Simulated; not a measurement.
# Ge2Cl6Rb2, PBE: a self-consistent calculation at fixed positions

Program: an electronic-structure code (development build), plane waves with its own PAW datasets. The cell matches entry 7221358 of the Crystallography Open Database, at 1.038 times its volume per atom.

## Input

Lengths are in Å, energies in eV and positions fractional. Keys for the starting density, mixing and convergence are left out.

```yaml
crystal:
  lattice:
    - [8.088149, 0.0, 0.0]
    - [0.0, 7.028022, 0.0]
    - [-1.652208, 0.0, 5.63551]
  atoms:
    - { symbol: Ge, position: [0.1205, 0.25, 0.0738] }
    - { symbol: Ge, position: [0.8795, 0.75, 0.9262] }
    - { symbol: Cl, position: [0.1256, 0.25, 0.6761] }
    - { symbol: Cl, position: [0.8744, 0.75, 0.3239] }
    - { symbol: Cl, position: [0.3233, 0.0062, 0.1878] }
    - { symbol: Cl, position: [0.6767, 0.5062, 0.8122] }
    - { symbol: Cl, position: [0.6767, 0.9938, 0.8122] }
    - { symbol: Cl, position: [0.3233, 0.4938, 0.1878] }
    - { symbol: Rb, position: [0.7057, 0.25, 0.3257] }
    - { symbol: Rb, position: [0.2943, 0.75, 0.6743] }
kpoints:
  mp_grid: { grid: [3, 3, 3], shift: [0.5, 0.5, 0.5] }
magnetization:
  spin_polarized: false
scf:
  occupations: { method: gaussian, width: 0.0388 }
  lower_state_search: "off"
hamiltonian:
  pseudopotentials: { kind: paw }
  xc: pbe
basis:
  ecutwfc: 420
```

## Result

- Free energy: -21615.0045 eV per cell, -2161.5005 eV per atom (its zero depends on the PAW datasets)
- Energy extrapolated to zero smearing: -21615.0045 eV per cell
- Valence electrons: 88
- k-points at the start of the run: 10
- Spin: not polarised

Electrons near each atom are the smooth valence density's integral over a sphere (radii in Å: Ge 1.40, Cl 1.28, Rb 1.40). The spheres may overlap, only waves up to 11 Å⁻¹ are summed, and the values aren't ionic charges.

| Atom | Electrons |
|---|---|
| Ge 1 | 12.72 |
| Ge 2 | 12.72 |
| Cl 3 | 6.21 |
| Cl 4 | 6.21 |
| Cl 5 | 6.22 |
| Cl 6 | 6.22 |
| Cl 7 | 6.22 |
| Cl 8 | 6.22 |
| Rb 9 | 7.43 |
| Rb 10 | 7.43 |

Long-wave Fourier components of the smooth valence density, as its integral over the cell times exp(-iG·r), in electrons:

| h k l | d, Å | Re | Im |
|---|---|---|---|
| 1 0 0 | 7.761 | 12.2 | 0.00 |
| 0 0 1 | 5.636 | 19.1 | 0.00 |
| 1 0 -1 | 5.328 | 17.4 | 0.00 |
| 1 1 0 | 5.210 | -12.4 | 0.00 |
| 1 -1 0 | 5.210 | 12.4 | 0.00 |
| 0 1 1 | 4.397 | -12.3 | 0.00 |
| 0 1 -1 | 4.397 | 12.3 | 0.00 |
| 1 1 -1 | 4.246 | -18.1 | 0.00 |
| 1 -1 -1 | 4.246 | 18.1 | 0.00 |
| 1 0 1 | 4.051 | 2.35 | 0.00 |
| 2 0 0 | 3.881 | -19.3 | 0.00 |
| 2 0 -1 | 3.723 | -5.80 | 0.00 |
| 0 2 0 | 3.514 | -22.1 | 0.00 |
| 1 1 1 | 3.509 | -13.2 | 0.00 |

This state isn't known to be the ground state.
